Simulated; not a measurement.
# AgS, PBE: a self-consistent calculation at fixed positions

Program: an electronic-structure code (development build), plane waves with its own PAW datasets. The cell is a known structure type with other elements put in, at an estimated volume. It was generated, and needn't be a real material.

## Input

Lengths are in Å, energies in eV and positions fractional. Keys for the starting density, mixing and convergence are left out.

```yaml
crystal:
  lattice:
    - [0.0, 2.726141, 2.726141]
    - [2.726141, 0.0, 2.726141]
    - [2.726141, 2.726141, 0.0]
  atoms:
    - { symbol: Ag, position: [0.0, 0.0, 0.0] }
    - { symbol: S, position: [0.5, 0.5, 0.5] }
kpoints:
  mp_grid: { grid: [6, 6, 6], shift: [0.0, 0.0, 0.0] }
magnetization:
  spin_polarized: false
scf:
  occupations: { method: fermi_dirac }
  lower_state_search: "off"
hamiltonian:
  pseudopotentials: { kind: paw }
  xc: pbe
basis:
  ecutwfc: 420
```

## Result

- Free energy: -8492.3893 eV per cell, -4246.1946 eV per atom (its zero depends on the PAW datasets)
- Energy extrapolated to zero smearing: -8492.3587 eV per cell
- Valence electrons: 25
- k-points at the start of the run: 16
- Spin: not polarised

Electrons near each atom are the smooth valence density's integral over a sphere (radii in Å: Ag 1.40, S 1.32). The spheres may overlap, only waves up to 11 Å⁻¹ are summed, and the values aren't ionic charges.

| Atom | Electrons |
|---|---|
| Ag 1 | 17.88 |
| S 2 | 5.13 |

Long-wave Fourier components of the smooth valence density, as its integral over the cell times exp(-iG·r), in electrons:

| h k l | d, Å | Re | Im |
|---|---|---|---|
| 0 0 1 | 3.148 | 10.2 | 0.00 |
| 0 1 0 | 3.148 | 10.2 | 0.00 |
| 1 0 0 | 3.148 | 10.2 | 0.00 |
| 1 1 1 | 3.148 | 10.2 | 0.00 |
| 0 1 1 | 2.726 | 13.8 | 0.00 |
| 1 0 1 | 2.726 | 13.8 | 0.00 |
| 1 1 0 | 2.726 | 13.8 | 0.00 |
| 0 1 -1 | 1.928 | 8.61 | 0.00 |
| 1 0 -1 | 1.928 | 8.61 | 0.00 |
| 1 1 2 | 1.928 | 8.61 | 0.00 |
| 1 -1 0 | 1.928 | 8.61 | 0.00 |
| 1 2 1 | 1.928 | 8.61 | 0.00 |
| 2 1 1 | 1.928 | 8.61 | 0.00 |
| 0 1 2 | 1.644 | 5.95 | 0.00 |

This state isn't known to be the ground state.
